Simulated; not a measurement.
# In5YbRh, PBE: a self-consistent calculation at fixed positions

Program: an electronic-structure code (development build), plane waves with its own PAW datasets. The cell is strained, with displaced atoms. It was generated, and needn't be a real material.

## Input

Lengths are in Å, energies in eV and positions fractional. Keys for the starting density, mixing and convergence are left out.

```yaml
crystal:
  lattice:
    - [4.657715, 0.01841, 0.009807]
    - [0.01841, 4.651645, -0.001695]
    - [0.015883, -0.002744, 7.530034]
  atoms:
    - { symbol: In, position: [0.497008, 0.517921, 0.997304] }
    - { symbol: Yb, position: [0.024155, 0.007881, 0.001573] }
    - { symbol: Rh, position: [0.995902, 0.97132, 0.496754] }
    - { symbol: In, position: [0.525183, 0.004823, 0.311079] }
    - { symbol: In, position: [0.005218, 0.531296, 0.307181] }
    - { symbol: In, position: [0.486334, 0.004024, 0.690917] }
    - { symbol: In, position: [0.985546, 0.511763, 0.691456] }
kpoints:
  mp_grid: { grid: [4, 4, 3], shift: [0.0, 0.5, 0.0] }
magnetization:
  spin_polarized: false
scf:
  occupations: { method: fermi_dirac }
  lower_state_search: "off"
hamiltonian:
  pseudopotentials: { kind: paw }
  xc: pbe
basis:
  ecutwfc: 420
```

## Result

- Free energy: -48189.4063 eV per cell, -6884.2009 eV per atom (its zero depends on the PAW datasets)
- Energy extrapolated to zero smearing: -48189.3407 eV per cell
- Valence electrons: 106
- k-points at the start of the run: 24
- Spin: not polarised

Electrons near each atom are the smooth valence density's integral over a sphere (radii in Å: In 1.40, Yb 1.40, Rh 1.40). The spheres may overlap, only waves up to 11 Å⁻¹ are summed, and the values aren't ionic charges.

| Atom | Electrons |
|---|---|
| In 1 | 11.46 |
| Yb 2 | 22.06 |
| Rh 3 | 16.44 |
| In 4 | 11.54 |
| In 5 | 11.58 |
| In 6 | 11.52 |
| In 7 | 11.54 |

Long-wave Fourier components of the smooth valence density, as its integral over the cell times exp(-iG·r), in electrons:

| h k l | d, Å | Re | Im |
|---|---|---|---|
| 0 0 1 | 7.530 | 1.28 | -0.33 |
| 1 0 0 | 4.658 | 23.8 | -1.56 |
| 0 1 0 | 4.652 | 23.9 | 4.81 |
| 1 0 1 | 3.969 | -2.47 | -4.63 |
| 0 1 -1 | 3.959 | -4.54 | -2.26 |
| 0 1 1 | 3.956 | -2.47 | -3.61 |
| 1 0 -1 | 3.954 | -4.47 | -3.04 |
| 0 0 2 | 3.765 | 13.6 | 0.50 |
| 1 1 0 | 3.304 | 4.04 | 0.92 |
| 1 -1 0 | 3.278 | 4.34 | -5.02 |
| 1 1 1 | 3.029 | 27.5 | -7.76 |
| 1 1 -1 | 3.023 | 20.5 | -6.63 |
| 1 -1 1 | 3.010 | 25.6 | 1.52 |
| 1 -1 -1 | 3.002 | 22.4 | 2.08 |

This state isn't known to be the ground state.
